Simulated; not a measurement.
# CTl, HSE06 with spin-orbit coupling: a self-consistent calculation at fixed positions

Program: an electronic-structure code (development build), plane waves with its own PAW datasets. The cell is a crystal's, with a point defect. It was generated, and needn't be a real material.

## Input

Lengths are in Å, energies in eV and positions fractional. Keys for the starting density, mixing and convergence are left out.

```yaml
crystal:
  lattice:
    - [4.101566, 0.011022, 0.031274]
    - [0.011022, 3.996817, -0.006264]
    - [0.031274, -0.006264, 4.035026]
  atoms:
    - { symbol: C, position: [0.108194, 0.047106, 0.953584] }
    - { symbol: Tl, position: [0.481572, 0.554405, 0.514563] }
kpoints:
  mp_grid: { grid: [3, 3, 3], shift: [0, 0, 0] }
magnetization:
  noncollinear: true
  spin_orbit: true
scf:
  occupations: { method: gaussian, width: 0.0494 }
hamiltonian:
  pseudopotentials: { kind: paw_fr }
  xc: hse06
basis:
  ecutwfc: 420
```

## Result

The hybrid ran on the mesh above. Its free energy and density were then corrected to a 5×5×5 mesh, by adding the change that a PBE run showed between the two meshes.

- Free energy: -11700.2075 eV per cell, -5850.1037 eV per atom (its zero depends on the PAW datasets)
- Valence electrons: 17
- k-points at the start of the run: 14
- Spin: spinor wavefunctions, with every site's spin moment under 0.01 μB

Electrons near each atom are the smooth valence density's integral over a sphere (radii in Å: C 1.06, Tl 1.40). The spheres may overlap, only waves up to 11 Å⁻¹ are summed, and the values aren't ionic charges.

| Atom | Electrons |
|---|---|
| C 1 | 2.89 |
| Tl 2 | 11.08 |

Long-wave Fourier components of the smooth valence density, as its integral over the cell times exp(-iG·r), in electrons:

| h k l | d, Å | Re | Im |
|---|---|---|---|
| 1 0 0 | 4.101 | -6.66 | -2.84 |
| 0 0 1 | 4.035 | -6.09 | 1.61 |
| 0 1 0 | 3.997 | -5.60 | 2.13 |
| 1 0 1 | 2.898 | 8.53 | -0.60 |
| 1 1 0 | 2.870 | 7.51 | -3.11 |
| 1 -1 0 | 2.854 | 7.68 | 2.15 |
| 1 0 -1 | 2.854 | 7.51 | -0.28 |
| 0 1 -1 | 2.844 | 7.90 | -2.68 |
| 0 1 1 | 2.835 | 7.80 | -2.72 |
| 1 1 1 | 2.348 | -3.76 | 0.72 |
| 1 -1 1 | 2.345 | -3.37 | -1.94 |
| 1 1 -1 | 2.329 | -4.58 | -0.60 |
| 1 -1 -1 | 2.316 | -3.22 | -3.42 |
| 2 0 0 | 2.051 | 4.18 | -0.14 |

A later search on this cell and these settings reached a lower state, so the state above isn't the ground state.
